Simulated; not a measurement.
# Cs2Cl6Pb, r2SCAN: a self-consistent calculation at fixed positions

Program: an electronic-structure code (development build), plane waves with its own PAW datasets. The cell is a known structure type with other elements put in, then strained and with its atoms displaced. It was generated, and needn't be a real material.

## Input

Lengths are in Å, energies in eV and positions fractional. Keys for the starting density, mixing and convergence are left out.

```yaml
crystal:
  lattice:
    - [-0.069116, 5.198824, 5.205878]
    - [5.036971, -0.037883, 5.174645]
    - [5.059071, 5.189691, -0.059983]
  atoms:
    - { symbol: Cs, position: [0.276089, 0.210433, 0.277134] }
    - { symbol: Cs, position: [0.740349, 0.73677, 0.768109] }
    - { symbol: Cl, position: [0.755615, 0.246049, 0.221496] }
    - { symbol: Cl, position: [0.262664, 0.753377, 0.193663] }
    - { symbol: Cl, position: [0.199077, 0.763535, 0.764368] }
    - { symbol: Cl, position: [0.792199, 0.18618, 0.786198] }
    - { symbol: Cl, position: [0.237935, 0.196296, 0.762345] }
    - { symbol: Cl, position: [0.754421, 0.804327, 0.218969] }
    - { symbol: Pb, position: [0.017586, 0.9622, 0.997169] }
kpoints:
  mp_grid: { grid: [3, 3, 3], shift: [0.0, 0.0, 0.5] }
magnetization:
  spin_polarized: false
scf:
  occupations: { method: fermi_dirac }
  lower_state_search: "off"
hamiltonian:
  pseudopotentials: { kind: paw }
  xc: r2scan
basis:
  ecutwfc: 500
```

## Result

- Free energy: -29805.3474 eV per cell, -3311.7053 eV per atom (its zero depends on the PAW datasets)
- Energy extrapolated to zero smearing: -29805.3474 eV per cell
- Valence electrons: 74
- k-points at the start of the run: 14
- Spin: not polarised

Electrons near each atom are the smooth valence density's integral over a sphere (radii in Å: Cs 1.40, Cl 1.28, Pb 1.40). The spheres may overlap, only waves up to 11 Å⁻¹ are summed, and the values aren't ionic charges.

| Atom | Electrons |
|---|---|
| Cs 1 | 6.69 |
| Cs 2 | 6.69 |
| Cl 3 | 6.24 |
| Cl 4 | 6.32 |
| Cl 5 | 6.42 |
| Cl 6 | 6.38 |
| Cl 7 | 6.31 |
| Cl 8 | 6.39 |
| Pb 9 | 12.62 |

Long-wave Fourier components of the smooth valence density, as the integral over the cell of the density times exp(-iG·r), in electrons:

| h k l | d, Å | Re | Im |
|---|---|---|---|
| 1 0 0 | 6.014 | 13.7 | -0.95 |
| 0 0 1 | 5.998 | 17.7 | 0.65 |
| 0 1 0 | 5.964 | 19.2 | 3.11 |
| 1 1 1 | 5.906 | 17.1 | 1.98 |
| 1 1 0 | 5.220 | 10.8 | 1.22 |
| 1 0 1 | 5.213 | 11.1 | 5.43 |
| 0 1 1 | 5.082 | 9.27 | 5.68 |
| 0 1 -1 | 3.699 | 9.83 | 3.29 |
| 2 1 1 | 3.678 | 8.37 | 2.13 |
| 1 0 -1 | 3.674 | 8.24 | -2.94 |
| 1 -1 0 | 3.656 | 8.23 | -3.05 |
| 1 1 2 | 3.622 | 8.94 | -1.62 |
| 1 2 1 | 3.609 | 8.64 | 5.04 |
| 1 1 -1 | 3.157 | 8.80 | 0.98 |

This state isn't known to be the ground state.
